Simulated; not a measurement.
# Rh4Sn4, r2SCAN: a self-consistent calculation at fixed positions

Program: an electronic-structure code (development build), plane waves with its own PAW datasets. The cell is strained, with displaced atoms. It was generated, and needn't be a real material.

## Input

Lengths are in Å, energies in eV and positions fractional. Keys for the starting density, mixing and convergence are left out.

```yaml
crystal:
  lattice:
    - [5.071553, -0.009105, -0.059992]
    - [-0.009105, 5.072762, 0.008074]
    - [-0.059992, 0.008074, 5.043547]
  atoms:
    - { symbol: Rh, position: [0.116568, 0.123099, 0.104707] }
    - { symbol: Rh, position: [0.43567, 0.910995, 0.614044] }
    - { symbol: Rh, position: [0.609909, 0.401564, 0.884012] }
    - { symbol: Rh, position: [0.901214, 0.595429, 0.402742] }
    - { symbol: Sn, position: [0.385895, 0.424023, 0.402014] }
    - { symbol: Sn, position: [0.105303, 0.631434, 0.889266] }
    - { symbol: Sn, position: [0.86726, 0.114018, 0.580738] }
    - { symbol: Sn, position: [0.594476, 0.885931, 0.076259] }
kpoints:
  mp_grid: { grid: [4, 4, 4], shift: [0.5, 0.0, 0.0] }
magnetization:
  spin_polarized: false
scf:
  occupations: { method: fermi_dirac }
  lower_state_search: "off"
hamiltonian:
  pseudopotentials: { kind: paw }
  xc: r2scan
basis:
  ecutwfc: 500
```

## Result

- Free energy: -49817.8525 eV per cell, -6227.2316 eV per atom (its zero depends on the PAW datasets)
- Energy extrapolated to zero smearing: -49817.8234 eV per cell
- Valence electrons: 124
- k-points at the start of the run: 32
- Spin: not polarised

Electrons near each atom are the smooth valence density's integral over a sphere (radii in Å: Rh 1.40, Sn 1.40). The spheres may overlap, only waves up to 11 Å⁻¹ are summed, and the values aren't ionic charges.

| Atom | Electrons |
|---|---|
| Rh 1 | 16.42 |
| Rh 2 | 16.64 |
| Rh 3 | 16.52 |
| Rh 4 | 16.52 |
| Sn 5 | 12.58 |
| Sn 6 | 12.52 |
| Sn 7 | 12.63 |
| Sn 8 | 12.60 |

Long-wave Fourier components of the smooth valence density, as the integral over the cell of the density times exp(-iG·r), in electrons:

| h k l | d, Å | Re | Im |
|---|---|---|---|
| 0 1 0 | 5.073 | -1.76 | 0.43 |
| 1 0 0 | 5.071 | -3.29 | 2.58 |
| 0 0 1 | 5.043 | -0.92 | 2.98 |
| 1 0 -1 | 3.619 | 3.37 | 6.00 |
| 1 -1 0 | 3.592 | -3.29 | -1.93 |
| 0 1 1 | 3.582 | 0.06 | -1.58 |
| 1 1 0 | 3.580 | -3.61 | -5.52 |
| 0 1 -1 | 3.571 | 3.84 | -4.61 |
| 1 0 1 | 3.534 | -4.23 | -13.2 |
| 1 -1 -1 | 2.953 | 5.05 | 14.9 |
| 1 1 -1 | 2.939 | 6.85 | -17.9 |
| 1 -1 1 | 2.900 | 8.70 | -20.8 |
| 1 1 1 | 2.899 | 2.63 | 10.1 |
| 0 2 0 | 2.536 | 15.9 | -2.01 |

This state isn't known to be the ground state.
